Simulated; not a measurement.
# O6Co2Ba2, r2SCAN with spin-orbit coupling: a self-consistent calculation at fixed positions

Program: an electronic-structure code (development build), plane waves with its own PAW datasets. The cell matches entry 1520993 of the Crystallography Open Database, at 0.999 times its volume per atom.

## Input

Lengths are in Å, energies in eV and positions fractional. Keys for the starting density, mixing and convergence are left out.

```yaml
crystal:
  lattice:
    - [2.821586, 4.887126, 0.0]
    - [-2.821586, 4.887126, 0.0]
    - [0.0, 0.0, 4.75046]
  atoms:
    - { symbol: O, position: [0.2964, 0.8518, 0.5] }
    - { symbol: O, position: [0.8518, 0.8518, 0.5] }
    - { symbol: O, position: [0.8518, 0.2964, 0.5] }
    - { symbol: Co, position: [0.0, 0.0, 0.25594] }
    - { symbol: Co, position: [0.0, 0.0, 0.74406] }
    - { symbol: Ba, position: [0.3333, 0.3334, 0.5] }
    - { symbol: Ba, position: [0.6667, 0.6666, 0.0] }
    - { symbol: O, position: [0.7036, 0.1482, 0.0] }
    - { symbol: O, position: [0.1482, 0.1482, 0.0] }
    - { symbol: O, position: [0.1482, 0.7036, 0.0] }
kpoints:
  mp_grid: { grid: [4, 4, 4], shift: [0.0, 0.0, 0.0] }
magnetization:
  noncollinear: true
  spin_orbit: true
scf:
  occupations: { method: fermi_dirac, width: 0.0237 }
hamiltonian:
  pseudopotentials: { kind: paw_fr }
  xc: r2scan
basis:
  ecutwfc: 500
```

## Result

- Free energy: -25578.2202 eV per cell, -2557.8220 eV per atom (its zero depends on the PAW datasets)
- Energy extrapolated to zero smearing: -25578.2056 eV per cell
- Valence electrons: 90
- k-points at the start of the run: 21
- Spin: spinor wavefunctions, with every site's spin moment under 0.01 μB

Electrons near each atom are the smooth valence density's integral over a sphere (radii in Å: O 0.95, Co 1.39, Ba 1.40). The spheres may overlap, only waves up to 11 Å⁻¹ are summed, and the values aren't ionic charges.

| Atom | Electrons |
|---|---|
| O 1 | 5.70 |
| O 2 | 5.70 |
| O 3 | 5.70 |
| Co 4 | 18.43 |
| Co 5 | 18.43 |
| Ba 6 | 7.33 |
| Ba 7 | 7.33 |
| O 8 | 5.67 |
| O 9 | 5.67 |
| O 10 | 5.67 |

Long-wave Fourier components of the smooth valence density, as its integral over the cell times exp(-iG·r), in electrons:

| h k l | d, Å | Re | Im |
|---|---|---|---|
| 0 1 0 | 4.887 | 33.1 | -0.01 |
| 1 0 0 | 4.887 | 33.1 | -0.01 |
| 1 1 0 | 4.887 | 33.1 | 0.01 |
| 0 0 1 | 4.750 | -1.06 | 0.00 |
| 0 1 1 | 3.406 | -0.99 | 1.04 |
| 0 1 -1 | 3.406 | -0.99 | 1.04 |
| 1 0 1 | 3.406 | -0.99 | 1.05 |
| 1 0 -1 | 3.406 | -0.99 | 1.05 |
| 1 1 1 | 3.406 | -0.99 | -1.05 |
| 1 1 -1 | 3.406 | -0.99 | -1.05 |
| 1 2 0 | 2.822 | 22.4 | 0.00 |
| 1 -1 0 | 2.822 | 22.4 | 0.00 |
| 2 1 0 | 2.822 | 22.4 | 0.00 |
| 0 2 0 | 2.444 | 9.14 | 0.00 |

A later search on this cell and these settings reached a state 44 meV per atom lower, so the state above isn't the ground state.
